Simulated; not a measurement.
# Mn4As2, a composed functional: a self-consistent calculation at fixed positions

Program: an electronic-structure code (development build), plane waves with its own PAW datasets. The cell matches entry 9008324 of the Crystallography Open Database, at 1.024 times its volume per atom.

## Input

Lengths are in Å, energies in eV and positions fractional. Keys for the starting density, mixing and convergence are left out.

```yaml
crystal:
  lattice:
    - [3.799429, 0.0, 0.0]
    - [0.0, 3.799429, 0.0]
    - [0.0, 0.0, 6.328686]
  atoms:
    - { symbol: Mn, position: [0.0, 0.0, 0.0] }
    - { symbol: Mn, position: [0.5, 0.5, 0.0] }
    - { symbol: Mn, position: [0.5, 0.0, 0.67] }
    - { symbol: Mn, position: [0.0, 0.5, 0.33] }
    - { symbol: As, position: [0.5, 0.0, 0.265] }
    - { symbol: As, position: [0.0, 0.5, 0.735] }
kpoints:
  mp_grid: { grid: [3, 3, 2], shift: [0, 0, 0] }
magnetization:
  spin_polarized: false
scf:
  occupations: { method: fermi_dirac, width: 0.0551 }
hamiltonian:
  pseudopotentials: { kind: paw }
  xc: { exchange: pbesol, correlation: pbesol, exx: { coeff: 0.078 } }
basis:
  ecutwfc: 420
```

## Result

The hybrid ran on the mesh above. Its free energy and density were then corrected to a 5×5×3 mesh, by adding the change that a PBEsol run showed between the two meshes.

- Free energy: -25114.3844 eV per cell, -4185.7307 eV per atom (its zero depends on the PAW datasets)
- Valence electrons: 90
- k-points at the start of the run: 6
- Spin: not polarised

Electrons near each atom are the smooth valence density's integral over a sphere (radii in Å: Mn 1.40, As 1.40). The spheres may overlap, only waves up to 11 Å⁻¹ are summed, and the values aren't ionic charges.

| Atom | Electrons |
|---|---|
| Mn 1 | 14.69 |
| Mn 2 | 14.69 |
| Mn 3 | 14.29 |
| Mn 4 | 14.29 |
| As 5 | 14.26 |
| As 6 | 14.26 |

Long-wave Fourier components of the smooth valence density, as its integral over the cell times exp(-iG·r), in electrons:

| h k l | d, Å | Re | Im |
|---|---|---|---|
| 0 0 1 | 6.329 | 11.7 | 0.00 |
| 0 1 1 | 3.257 | 0.00 | -1.85 |
| 0 1 -1 | 3.257 | 0.00 | 1.85 |
| 1 0 1 | 3.257 | 0.00 | 1.85 |
| 1 0 -1 | 3.257 | 0.00 | -1.85 |
| 0 0 2 | 3.164 | -10.4 | 0.00 |
| 1 1 0 | 2.687 | -18.5 | 0.00 |
| 1 -1 0 | 2.687 | -18.5 | 0.00 |
| 1 1 1 | 2.473 | 28.4 | 0.00 |
| 1 1 -1 | 2.473 | 28.4 | 0.00 |
| 1 -1 1 | 2.473 | 28.4 | 0.00 |
| 1 -1 -1 | 2.473 | 28.4 | 0.00 |
| 0 1 2 | 2.432 | 0.00 | -11.8 |
| 0 1 -2 | 2.432 | 0.00 | 11.8 |

This state isn't known to be the ground state.
